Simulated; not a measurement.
# As4Pa2, LDA: a self-consistent calculation at fixed positions

Program: an electronic-structure code (development build), plane waves with its own PAW datasets. The cell matches entry 8000223 of the Crystallography Open Database, at 1.006 times its volume per atom.

## Input

Lengths are in Å, energies in eV and positions fractional. Keys for the starting density, mixing and convergence are left out.

```yaml
crystal:
  lattice:
    - [3.975754, 0.0, 0.0]
    - [0.0, 3.975754, 0.0]
    - [0.0, 0.0, 8.142881]
  atoms:
    - { symbol: As, position: [0.0, 0.5, 0.33] }
    - { symbol: As, position: [0.5, 0.0, 0.67] }
    - { symbol: As, position: [0.0, 0.0, 0.0] }
    - { symbol: As, position: [0.5, 0.5, 0.0] }
    - { symbol: Pa, position: [0.0, 0.5, 0.735] }
    - { symbol: Pa, position: [0.5, 0.0, 0.265] }
kpoints:
  mp_grid: { grid: [5, 5, 3], shift: [0.5, 0.5, 0.5] }
magnetization:
  spin_polarized: false
scf:
  occupations: { method: gaussian, width: 0.1201 }
  lower_state_search: "off"
hamiltonian:
  pseudopotentials: { kind: paw }
  xc: lda
basis:
  ecutwfc: 420
```

## Result

- Free energy: -45657.6386 eV per cell, -7609.6064 eV per atom (its zero depends on the PAW datasets)
- Energy extrapolated to zero smearing: -45657.6276 eV per cell
- Valence electrons: 86
- k-points at the start of the run: 12
- Spin: not polarised

Electrons near each atom are the smooth valence density's integral over a sphere (radii in Å: As 1.40, Pa 1.40). The spheres may overlap, only waves up to 11 Å⁻¹ are summed, and the values aren't ionic charges.

| Atom | Electrons |
|---|---|
| As 1 | 14.27 |
| As 2 | 14.27 |
| As 3 | 14.21 |
| As 4 | 14.21 |
| Pa 5 | 9.76 |
| Pa 6 | 9.76 |

Long-wave Fourier components of the smooth valence density, as its integral over the cell times exp(-iG·r), in electrons:

| h k l | d, Å | Re | Im |
|---|---|---|---|
| 0 0 1 | 8.143 | 12.5 | 0.00 |
| 0 0 2 | 4.071 | -3.33 | 0.00 |
| 0 1 1 | 3.573 | 0.00 | 7.42 |
| 0 1 -1 | 3.573 | 0.00 | -7.42 |
| 1 0 1 | 3.573 | 0.00 | -7.42 |
| 1 0 -1 | 3.573 | 0.00 | 7.42 |
| 0 1 2 | 2.845 | 0.00 | -15.0 |
| 0 1 -2 | 2.845 | 0.00 | 15.0 |
| 1 0 2 | 2.845 | 0.00 | 15.0 |
| 1 0 -2 | 2.845 | 0.00 | -15.0 |
| 1 1 0 | 2.811 | -8.13 | 0.00 |
| 1 -1 0 | 2.811 | -8.13 | 0.00 |
| 0 0 3 | 2.714 | 39.5 | 0.00 |
| 1 1 1 | 2.657 | 28.0 | 0.00 |

This state isn't known to be the ground state.
